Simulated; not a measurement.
# Se4Nb2Gd2, a composed functional: a self-consistent calculation at fixed positions

Program: an electronic-structure code (development build), plane waves with its own PAW datasets. The cell is a known structure type with other elements put in, then strained and with its atoms displaced. It was generated, and needn't be a real material.

## Input

Lengths are in Å, energies in eV and positions fractional. Keys for the starting density, mixing and convergence are left out.

```yaml
crystal:
  lattice:
    - [1.796934, 2.990088, 0.052642]
    - [-1.895031, 3.046724, -0.04836]
    - [0.435698, 0.010665, 15.369581]
  atoms:
    - { symbol: Se, position: [0.372165, 0.295262, 0.141263] }
    - { symbol: Se, position: [0.694148, 0.642569, 0.641295] }
    - { symbol: Se, position: [0.339972, 0.326771, 0.357721] }
    - { symbol: Se, position: [0.671712, 0.68782, 0.86683] }
    - { symbol: Nb, position: [0.003208, 0.023815, 0.241595] }
    - { symbol: Nb, position: [2.1e-05, 0.988565, 0.754373] }
    - { symbol: Gd, position: [0.975603, 0.001538, 0.997974] }
    - { symbol: Gd, position: [0.989107, 0.996588, 0.501939] }
kpoints:
  mp_grid: { grid: [6, 6, 2], shift: [0.0, 0.5, 0.5] }
magnetization:
  spin_polarized: false
scf:
  occupations: { method: methfessel_paxton, width: 0.0637 }
  lower_state_search: "off"
hamiltonian:
  pseudopotentials: { kind: paw }
  xc: { exchange: { b88: 0.6, rpw86: 0.4 }, correlation: lyp }
basis:
  ecutwfc: 420
```

## Result

- Free energy: -49835.0702 eV per cell, -6229.3838 eV per atom (its zero depends on the PAW datasets)
- Energy extrapolated to zero smearing: -49835.0700 eV per cell
- Valence electrons: 126
- k-points at the start of the run: 36
- Spin: not polarised

Electrons near each atom are the smooth valence density's integral over a sphere (radii in Å: Se 1.40, Nb 1.40, Gd 1.40). The spheres may overlap, only waves up to 11 Å⁻¹ are summed, and the values aren't ionic charges.

| Atom | Electrons |
|---|---|
| Se 1 | 15.39 |
| Se 2 | 15.26 |
| Se 3 | 15.22 |
| Se 4 | 15.31 |
| Nb 5 | 11.39 |
| Nb 6 | 11.26 |
| Gd 7 | 16.03 |
| Gd 8 | 15.97 |

Long-wave Fourier components of the smooth valence density, as its integral over the cell times exp(-iG·r), in electrons:

| h k l | d, Å | Re | Im |
|---|---|---|---|
| 0 0 1 | 15.352 | 1.70 | -0.13 |
| 0 0 2 | 7.676 | -1.38 | -0.36 |
| 0 0 3 | 5.117 | -1.17 | 3.04 |
| 0 0 4 | 3.838 | -4.44 | 3.05 |
| 0 1 0 | 3.191 | 16.7 | -2.04 |
| 0 1 -1 | 3.154 | 35.8 | 2.26 |
| 1 0 0 | 3.102 | 12.7 | 5.12 |
| 0 1 1 | 3.095 | -28.5 | -1.33 |
| 0 0 5 | 3.070 | -0.14 | 2.76 |
| 1 0 1 | 3.070 | -30.7 | 5.74 |
| 1 1 0 | 3.017 | 10.9 | 3.01 |
| 1 0 -1 | 3.013 | 26.8 | -2.31 |
| 0 1 -2 | 2.997 | 13.9 | 1.84 |
| 1 1 1 | 2.962 | 25.7 | 0.07 |

A later search on this cell and these settings reached a state 4.0 meV per atom lower, so the state above isn't the ground state.
